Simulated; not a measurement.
# Au2Tl2Cl8, PBEsol: a self-consistent calculation at fixed positions

Program: an electronic-structure code (development build), plane waves with its own PAW datasets. The cell is strained, with displaced atoms. It was generated, and needn't be a real material.

## Input

Lengths are in Å, energies in eV and positions fractional. Keys for the starting density, mixing and convergence are left out.

```yaml
crystal:
  lattice:
    - [-0.006954, 5.624246, -0.069609]
    - [6.11975, -2.819464, -0.032376]
    - [2.120301, 0.110702, -9.428102]
  atoms:
    - { symbol: Au, position: [0.036014, 0.53976, 0.499356] }
    - { symbol: Au, position: [0.524467, 0.49614, 0.009641] }
    - { symbol: Tl, position: [0.274423, 0.942889, 0.757696] }
    - { symbol: Tl, position: [0.76295, 0.979335, 0.24752] }
    - { symbol: Cl, position: [0.773348, 0.115381, 0.57101] }
    - { symbol: Cl, position: [0.690334, 0.889323, 0.954781] }
    - { symbol: Cl, position: [0.133054, 0.855194, 0.416497] }
    - { symbol: Cl, position: [0.318787, 0.091465, 0.063387] }
    - { symbol: Cl, position: [0.761647, 0.553235, 0.626117] }
    - { symbol: Cl, position: [0.179196, 0.453051, 0.864029] }
    - { symbol: Cl, position: [0.303363, 0.488376, 0.323126] }
    - { symbol: Cl, position: [0.802588, 0.535083, 0.142318] }
kpoints:
  mp_grid: { grid: [4, 3, 2], shift: [0.0, 0.0, 0.5] }
magnetization:
  spin_polarized: false
scf:
  occupations: { method: fermi_dirac }
  lower_state_search: "off"
hamiltonian:
  pseudopotentials: { kind: paw }
  xc: pbesol
basis:
  ecutwfc: 420
```

## Result

- Free energy: -57094.7469 eV per cell, -4757.8956 eV per atom (its zero depends on the PAW datasets)
- Energy extrapolated to zero smearing: -57094.7456 eV per cell
- Valence electrons: 120
- k-points at the start of the run: 12
- Spin: not polarised

Electrons near each atom are the smooth valence density's integral over a sphere (radii in Å: Au 1.40, Tl 1.40, Cl 1.28). The spheres may overlap, only waves up to 11 Å⁻¹ are summed, and the values aren't ionic charges.

| Atom | Electrons |
|---|---|
| Au 1 | 18.64 |
| Au 2 | 18.20 |
| Tl 3 | 11.12 |
| Tl 4 | 11.13 |
| Cl 5 | 6.14 |
| Cl 6 | 6.17 |
| Cl 7 | 6.73 |
| Cl 8 | 6.14 |
| Cl 9 | 6.60 |
| Cl 10 | 6.18 |
| Cl 11 | 6.17 |
| Cl 12 | 6.55 |

Long-wave Fourier components of the smooth valence density, as its integral over the cell times exp(-iG·r), in electrons:

| h k l | d, Å | Re | Im |
|---|---|---|---|
| 0 0 1 | 9.402 | 2.37 | -3.69 |
| 0 1 0 | 5.952 | -17.0 | 11.1 |
| 0 1 1 | 5.651 | 0.95 | -3.96 |
| 1 -1 0 | 5.100 | -2.32 | -3.30 |
| 1 0 0 | 5.069 | 1.99 | 1.00 |
| 1 0 1 | 4.704 | -23.2 | 2.57 |
| 0 0 2 | 4.701 | 19.9 | -2.54 |
| 1 -1 -1 | 4.634 | 22.9 | 8.63 |
| 0 1 -1 | 4.576 | 1.08 | -6.34 |
| 1 -1 1 | 4.346 | 41.0 | -9.38 |
| 1 0 -1 | 4.254 | -43.4 | 2.92 |
| 0 1 2 | 4.188 | -36.6 | 1.33 |
| 1 0 2 | 3.674 | 18.2 | 5.86 |
| 1 -1 -2 | 3.596 | 14.7 | -4.44 |

This state isn't known to be the ground state.
